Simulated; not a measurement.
# Bi2F9SrTa2, PBE: a self-consistent calculation at fixed positions

Program: an electronic-structure code (development build), plane waves with its own PAW datasets. The cell is a slab in vacuum. It was generated, and needn't be a real material.

## Input

Lengths are in Å, energies in eV and positions fractional. Keys for the starting density, mixing and convergence are left out.

```yaml
crystal:
  lattice:
    - [4.135535, 0.0, 0.0]
    - [-0.002297, -4.132958, 0.0]
    - [0.0, 0.0, 28.56656326]
  atoms:
    - { symbol: Bi, position: [0.373951, 0.382358, 0.43746071] }
    - { symbol: Bi, position: [0.862758, 0.872889, 0.34355221] }
    - { symbol: F, position: [0.878134, 0.878514, 0.61886448] }
    - { symbol: F, position: [0.377486, 0.370821, 0.29755067] }
    - { symbol: F, position: [0.871246, 0.891933, 0.48043329] }
    - { symbol: Sr, position: [0.368619, 0.378428, 0.62039631] }
    - { symbol: F, position: [0.371772, 0.884453, 0.38820917] }
    - { symbol: F, position: [0.87892, 0.391291, 0.38824296] }
    - { symbol: F, position: [0.356593, 0.890956, 0.55296009] }
    - { symbol: F, position: [0.856059, 0.392527, 0.55048651] }
    - { symbol: F, position: [0.374585, 0.874927, 0.69333964] }
    - { symbol: F, position: [0.852868, 0.379452, 0.69233212] }
    - { symbol: Ta, position: [0.857336, 0.885479, 0.70244933] }
    - { symbol: Ta, position: [0.867404, 0.888532, 0.54238159] }
kpoints:
  mp_grid: { grid: [4, 4, 1], shift: [0.5, 0.5, 0.0] }
magnetization:
  spin_polarized: false
scf:
  occupations: { method: fermi_dirac }
  lower_state_search: "off"
hamiltonian:
  pseudopotentials: { kind: paw }
  xc: pbe
efield:
  axis: 3
  dipole_correction: true
basis:
  ecutwfc: 420
```

## Result

- Free energy: -55473.0953 eV per cell, -3962.3640 eV per atom (its zero depends on the PAW datasets)
- Energy extrapolated to zero smearing: -55472.8714 eV per cell
- Valence electrons: 129
- k-points at the start of the run: 8
- Spin: not polarised

Electrons near each atom are the smooth valence density's integral over a sphere (radii in Å: Bi 1.40, F 0.96, Sr 1.40, Ta 1.40). The spheres may overlap, only waves up to 11 Å⁻¹ are summed, and the values aren't ionic charges.

| Atom | Electrons |
|---|---|
| Bi 1 | 12.64 |
| Bi 2 | 12.42 |
| F 3 | 6.71 |
| F 4 | 6.55 |
| F 5 | 6.80 |
| Sr 6 | 8.00 |
| F 7 | 6.67 |
| F 8 | 6.67 |
| F 9 | 6.77 |
| F 10 | 6.77 |
| F 11 | 6.75 |
| F 12 | 6.75 |
| Ta 13 | 11.27 |
| Ta 14 | 11.90 |

Long-wave Fourier components of the smooth valence density, as its integral over the cell times exp(-iG·r), in electrons:

| h k l | d, Å | Re | Im |
|---|---|---|---|
| 0 0 1 | 28.567 | -88.2 | 10.1 |
| 0 0 2 | 14.283 | 9.98 | -4.40 |
| 0 0 3 | 9.522 | 29.4 | -7.23 |
| 0 0 4 | 7.142 | -13.2 | 4.16 |
| 0 0 5 | 5.713 | -10.7 | 13.6 |
| 0 0 6 | 4.761 | 3.78 | -24.7 |
| 1 0 0 | 4.136 | 10.1 | 13.7 |
| 0 1 0 | 4.133 | 12.7 | 11.3 |
| 1 0 1 | 4.093 | -15.8 | -1.43 |
| 1 0 -1 | 4.093 | 1.49 | -15.9 |
| 0 1 1 | 4.090 | -15.9 | 1.37 |
| 0 1 -1 | 4.090 | -0.81 | -16.0 |
| 0 0 7 | 4.081 | 18.4 | 15.9 |
| 1 0 2 | 3.972 | 8.19 | -6.54 |

This state isn't known to be the ground state.
